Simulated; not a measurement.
# C2PtRb2, a composed functional: a self-consistent calculation at fixed positions

Program: an electronic-structure code (development build), plane waves with its own PAW datasets. The cell is strained, with displaced atoms. It was generated, and needn't be a real material.

## Input

Lengths are in Å, energies in eV and positions fractional. Keys for the starting density, mixing and convergence are left out.

```yaml
crystal:
  lattice:
    - [5.560033, 0.181265, 0.043704]
    - [-2.623036, 4.540526, 0.183499]
    - [0.042529, 0.230746, 5.250243]
  atoms:
    - { symbol: C, position: [0.997064, 0.962663, 0.3761] }
    - { symbol: C, position: [0.995253, 0.00164, 0.60776] }
    - { symbol: Pt, position: [0.004529, 0.974304, 0.005133] }
    - { symbol: Rb, position: [0.33379, 0.690399, 0.313617] }
    - { symbol: Rb, position: [0.683346, 0.322786, 0.73557] }
kpoints:
  mp_grid: { grid: [4, 4, 4], shift: [0.5, 0.0, 0.5] }
magnetization:
  spin_polarized: false
scf:
  occupations: { method: fermi_dirac }
  lower_state_search: "off"
hamiltonian:
  pseudopotentials: { kind: paw }
  xc: { exchange: { rpw86: 0.31, slater: 0.69 }, correlation: vwn5 }
basis:
  ecutwfc: 420
```

## Result

- Free energy: -19332.3734 eV per cell, -3866.4747 eV per atom (its zero depends on the PAW datasets)
- Energy extrapolated to zero smearing: -19332.3734 eV per cell
- Valence electrons: 44
- k-points at the start of the run: 32
- Spin: not polarised

Electrons near each atom are the smooth valence density's integral over a sphere (radii in Å: C 1.06, Pt 1.40, Rb 1.40). The spheres may overlap, only waves up to 11 Å⁻¹ are summed, and the values aren't ionic charges.

| Atom | Electrons |
|---|---|
| C 1 | 4.40 |
| C 2 | 4.30 |
| Pt 3 | 17.19 |
| Rb 4 | 7.47 |
| Rb 5 | 7.46 |

Long-wave Fourier components of the smooth valence density, as its integral over the cell times exp(-iG·r), in electrons:

| h k l | d, Å | Re | Im |
|---|---|---|---|
| 0 0 1 | 5.235 | 6.96 | -0.24 |
| 1 0 0 | 4.899 | 15.8 | 0.05 |
| 1 -1 0 | 4.623 | 12.9 | -3.21 |
| 0 1 0 | 4.610 | 15.7 | 3.27 |
| 1 0 1 | 3.682 | 0.82 | 0.53 |
| 0 1 1 | 3.620 | 18.8 | -0.92 |
| 1 -1 -1 | 3.526 | 2.71 | -2.31 |
| 1 0 -1 | 3.480 | 17.9 | 1.12 |
| 1 -1 1 | 3.408 | 16.1 | -4.00 |
| 0 1 -1 | 3.319 | -0.07 | 1.17 |
| 2 -1 0 | 2.775 | 21.2 | -2.92 |
| 1 1 0 | 2.767 | 21.4 | 1.18 |
| 0 0 2 | 2.617 | 4.25 | 1.23 |
| 1 -2 0 | 2.617 | 19.0 | -3.78 |

This state isn't known to be the ground state.
